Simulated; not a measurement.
# PdO, r2SCAN with spin-orbit coupling: a self-consistent calculation at fixed positions

Program: an electronic-structure code (development build), plane waves with its own PAW datasets. The cell is a known structure type with other elements put in, then strained and with its atoms displaced. It was generated, and needn't be a real material.

## Input

Lengths are in Å, energies in eV and positions fractional. Keys for the starting density, mixing and convergence are left out.

```yaml
crystal:
  lattice:
    - [0.000121, 2.251023, 2.272796]
    - [2.244354, 0.001546, 2.271372]
    - [2.244824, 2.250069, 0.001076]
  atoms:
    - { symbol: Pd, position: [0.995011, 0.013714, 0.990835], spin: 1, spin_axis: [4.0e-05, 0.7037, 0.7105] }
    - { symbol: O, position: [0.484129, 0.516113, 0.494721] }
kpoints:
  mp_grid: { grid: [7, 7, 7], shift: [0.0, 0.5, 0.5] }
magnetization:
  noncollinear: true
  spin_orbit: true
scf:
  occupations: { method: fermi_dirac }
hamiltonian:
  pseudopotentials: { kind: paw_fr }
  xc: r2scan
basis:
  ecutwfc: 500
```

## Result

- Free energy: -7544.6384 eV per cell, -3772.3192 eV per atom (its zero depends on the PAW datasets)
- Energy extrapolated to zero smearing: -7544.6174 eV per cell
- Valence electrons: 24
- k-points at the start of the run: 343
- Spin: spinor wavefunctions, with every site's spin moment under 0.01 μB

Electrons near each atom are the smooth valence density's integral over a sphere (radii in Å: Pd 1.40, O 0.95). The spheres may overlap, only waves up to 11 Å⁻¹ are summed, and the values aren't ionic charges.

| Atom | Electrons |
|---|---|
| Pd 1 | 17.14 |
| O 2 | 5.57 |

Long-wave Fourier components of the smooth valence density, as the integral over the cell of the density times exp(-iG·r), in electrons:

| h k l | d, Å | Re | Im |
|---|---|---|---|
| 1 1 1 | 2.605 | 6.32 | -0.10 |
| 1 0 0 | 2.605 | 6.33 | -0.07 |
| 0 0 1 | 2.603 | 6.29 | 0.46 |
| 0 1 0 | 2.603 | 6.29 | -0.48 |
| 1 1 0 | 2.272 | 12.3 | -0.49 |
| 1 0 1 | 2.250 | 12.1 | 1.23 |
| 0 1 1 | 2.244 | 12.1 | -0.48 |
| 2 1 1 | 1.599 | 6.97 | 0.43 |
| 0 1 -1 | 1.598 | 6.90 | -0.98 |
| 1 0 -1 | 1.597 | 6.96 | 0.00 |
| 1 2 1 | 1.597 | 6.94 | -0.55 |
| 1 1 2 | 1.589 | 6.89 | 0.42 |
| 1 -1 0 | 1.589 | 6.82 | 0.97 |
| 2 1 0 | 1.367 | 1.86 | -0.21 |

This state isn't known to be the ground state.
